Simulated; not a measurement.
# Pd2SnTm, PBE +U: a self-consistent calculation at fixed positions

Program: an electronic-structure code (development build), plane waves with its own PAW datasets. The cell matches entry 1538600 of the Crystallography Open Database, at 1.026 times its volume per atom.

## Input

Lengths are in Å, energies in eV and positions fractional. Keys for the starting density, mixing and convergence are left out.

```yaml
crystal:
  lattice:
    - [0.0, 3.36209639, 3.36209639]
    - [3.36209639, 0.0, 3.36209639]
    - [3.36209639, 3.36209639, 0.0]
  atoms:
    - { symbol: Pd, position: [0.25, 0.25, 0.25] }
    - { symbol: Pd, position: [0.75, 0.75, 0.75] }
    - { symbol: Sn, position: [0.0, 0.0, 0.0] }
    - { symbol: Tm, position: [0.5, 0.5, 0.5] }
kpoints:
  mp_grid: { grid: [5, 5, 5], shift: [0.0, 0.0, 0.0] }
magnetization:
  spin_polarized: true
scf:
  occupations: { method: fermi_dirac }
hamiltonian:
  pseudopotentials: { kind: paw }
  xc: pbe
  hubbard:
    projectors: all-electron-ortho-atomic
    sites: [{ species: Tm, l: f, u_eff: 6.17 }]
basis:
  ecutwfc: 420
```

## Result

- Free energy: -32883.6684 eV per cell, -8220.9171 eV per atom (its zero depends on the PAW datasets)
- Energy extrapolated to zero smearing: -32883.6266 eV per cell
- Valence electrons: 73
- k-points at the start of the run: 63 (the crystal's symmetry wasn't imposed)
- Spin: collinear
- Total spin moment of the cell: about 1.1 μB

Electrons near each atom are the smooth valence density's integral over a sphere (radii in Å: Pd 1.40, Sn 1.40, Tm 1.40). The spheres may overlap, only waves up to 11 Å⁻¹ are summed, and the values aren't ionic charges. The spin moments are the program's own, from other spheres that don't overlap.

| Atom | Electrons | Spin moment, μB |
|---|---|---|
| Pd 1 | 17.31 | 0.00 |
| Pd 2 | 17.31 | 0.00 |
| Sn 3 | 12.28 | 0.00 |
| Tm 4 | 21.08 | 1.07 |

Eigenvalues of the Hubbard occupation matrices (spin up; spin down):

- Tm 4 4f: 0.99 0.99 0.99 0.99 1.00 1.00 1.00; 0.00 0.96 0.98 0.98 0.99 0.99 0.99

Long-wave Fourier components of the smooth valence density, as its integral over the cell times exp(-iG·r), in electrons:

| h k l | d, Å | Re | Im |
|---|---|---|---|
| 0 0 1 | 3.882 | -8.16 | 0.00 |
| 0 1 0 | 3.882 | -8.16 | 0.00 |
| 1 0 0 | 3.882 | -8.16 | 0.00 |
| 1 1 1 | 3.882 | -8.16 | 0.00 |
| 0 1 1 | 3.362 | 0.44 | 0.00 |
| 1 0 1 | 3.362 | 0.44 | 0.00 |
| 1 1 0 | 3.362 | 0.44 | 0.00 |
| 0 1 -1 | 2.377 | 38.7 | 0.00 |
| 1 0 -1 | 2.377 | 38.6 | 0.00 |
| 1 1 2 | 2.377 | 38.6 | 0.00 |
| 1 -1 0 | 2.377 | 38.6 | 0.00 |
| 1 2 1 | 2.377 | 38.6 | 0.00 |
| 2 1 1 | 2.377 | 38.7 | 0.00 |
| 0 1 2 | 2.027 | -6.59 | 0.00 |

This state isn't known to be the ground state. An open f shell has many self-consistent states, and a run often ends in a higher one.
